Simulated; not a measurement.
# Mg2F2Ca, a composed functional: a self-consistent calculation at fixed positions

Program: an electronic-structure code (development build), plane waves with its own PAW datasets. The cell is a known structure type with other elements put in, at an estimated volume. It was generated, and needn't be a real material.

## Input

Lengths are in Å, energies in eV and positions fractional. Keys for the starting density, mixing and convergence are left out.

```yaml
crystal:
  lattice:
    - [4.040324, 0.0, 0.0]
    - [-2.020162, 3.499023, 0.0]
    - [0.0, 0.0, 6.731007]
  atoms:
    - { symbol: Mg, position: [0.3333, 0.6667, 0.6286] }
    - { symbol: Mg, position: [0.6667, 0.3333, 0.3714] }
    - { symbol: F, position: [0.3333, 0.6667, 0.2571] }
    - { symbol: F, position: [0.6667, 0.3333, 0.7429] }
    - { symbol: Ca, position: [0.0, 0.0, 0.0] }
kpoints:
  mp_grid: { grid: [5, 5, 3], shift: [0.0, 0.0, 0.5] }
magnetization:
  spin_polarized: false
scf:
  occupations: { method: fermi_dirac, width: 0.0661 }
  lower_state_search: "off"
hamiltonian:
  pseudopotentials: { kind: paw }
  xc: { exchange: b88, correlation: lyp }
basis:
  ecutwfc: 420
```

## Result

- Free energy: -7299.5484 eV per cell, -1459.9097 eV per atom (its zero depends on the PAW datasets)
- Energy extrapolated to zero smearing: -7299.5268 eV per cell
- Valence electrons: 44
- k-points at the start of the run: 24
- Spin: not polarised

Electrons near each atom are the smooth valence density's integral over a sphere (radii in Å: Mg 1.40, F 0.96, Ca 1.40). The spheres may overlap, only waves up to 11 Å⁻¹ are summed, and the values aren't ionic charges.

| Atom | Electrons |
|---|---|
| Mg 1 | 8.85 |
| Mg 2 | 8.85 |
| F 3 | 6.65 |
| F 4 | 6.65 |
| Ca 5 | 8.35 |

Long-wave Fourier components of the smooth valence density, as its integral over the cell times exp(-iG·r), in electrons:

| h k l | d, Å | Re | Im |
|---|---|---|---|
| 0 0 1 | 6.731 | -4.62 | 0.00 |
| 1 -1 0 | 3.499 | -7.17 | 0.00 |
| 1 0 0 | 3.499 | -7.15 | 0.00 |
| 0 1 0 | 3.499 | -7.15 | 0.00 |
| 0 0 2 | 3.365 | -6.05 | 0.00 |
| 1 -1 1 | 3.105 | 11.5 | 0.00 |
| 1 -1 -1 | 3.105 | 10.3 | 0.00 |
| 1 0 1 | 3.105 | 10.3 | 0.00 |
| 1 0 -1 | 3.105 | 11.5 | 0.00 |
| 0 1 1 | 3.105 | 11.5 | 0.00 |
| 0 1 -1 | 3.105 | 10.3 | 0.00 |
| 1 -1 2 | 2.426 | 20.0 | 0.00 |
| 1 -1 -2 | 2.426 | -0.60 | 0.00 |
| 1 0 2 | 2.426 | -0.61 | 0.00 |

This state isn't known to be the ground state.
